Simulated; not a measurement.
# Ni2CeSi2, revPBE: a self-consistent calculation at fixed positions

Program: an electronic-structure code (development build), plane waves with its own PAW datasets. The cell is strained, with displaced atoms. It was generated, and needn't be a real material.

## Input

Lengths are in Å, energies in eV and positions fractional. Keys for the starting density, mixing and convergence are left out.

```yaml
crystal:
  lattice:
    - [-0.010353, 3.956841, -0.018689]
    - [3.996607, -0.010353, 0.018942]
    - [1.970646, 1.995425, -4.701321]
  atoms:
    - { symbol: Ni, position: [0.754277, 0.243919, 0.512278] }
    - { symbol: Ni, position: [0.213338, 0.739185, 0.504134] }
    - { symbol: Ce, position: [0.999597, 0.010765, 0.998269] }
    - { symbol: Si, position: [0.402267, 0.35233, 0.251273] }
    - { symbol: Si, position: [0.648426, 0.634292, 0.735301] }
kpoints:
  mp_grid: { grid: [5, 5, 4], shift: [0.5, 0.5, 0.0] }
magnetization:
  spin_polarized: false
scf:
  occupations: { method: fermi_dirac }
  lower_state_search: "off"
hamiltonian:
  pseudopotentials: { kind: paw }
  xc: revpbe
basis:
  ecutwfc: 420
```

## Result

- Free energy: -19548.7650 eV per cell, -3909.7530 eV per atom (its zero depends on the PAW datasets)
- Energy extrapolated to zero smearing: -19548.6729 eV per cell
- Valence electrons: 56
- k-points at the start of the run: 51
- Spin: not polarised

Electrons near each atom are the smooth valence density's integral over a sphere (radii in Å: Ni 1.38, Ce 1.40, Si 1.40). The spheres may overlap, only waves up to 11 Å⁻¹ are summed, and the values aren't ionic charges.

| Atom | Electrons |
|---|---|
| Ni 1 | 18.11 |
| Ni 2 | 18.15 |
| Ce 3 | 9.42 |
| Si 4 | 3.77 |
| Si 5 | 4.04 |

Long-wave Fourier components of the smooth valence density, as its integral over the cell times exp(-iG·r), in electrons:

| h k l | d, Å | Re | Im |
|---|---|---|---|
| 0 0 1 | 4.701 | -24.1 | 1.73 |
| 0 1 0 | 3.691 | 3.50 | -0.55 |
| 0 1 1 | 3.666 | 4.75 | -0.58 |
| 1 0 1 | 3.659 | -0.73 | 0.14 |
| 1 0 0 | 3.635 | 7.45 | 0.82 |
| 1 -1 0 | 2.819 | -20.5 | -1.41 |
| 1 1 1 | 2.804 | -20.2 | -3.07 |
| 0 1 -1 | 2.478 | 3.60 | -0.27 |
| 1 0 2 | 2.468 | 8.16 | -0.01 |
| 0 1 2 | 2.455 | 2.03 | 0.04 |
| 1 0 -1 | 2.446 | 1.13 | -0.57 |
| 1 -1 1 | 2.432 | 26.6 | 0.22 |
| 1 1 2 | 2.409 | 26.3 | 1.13 |
| 1 1 0 | 2.409 | 26.2 | 3.53 |

This state isn't known to be the ground state.
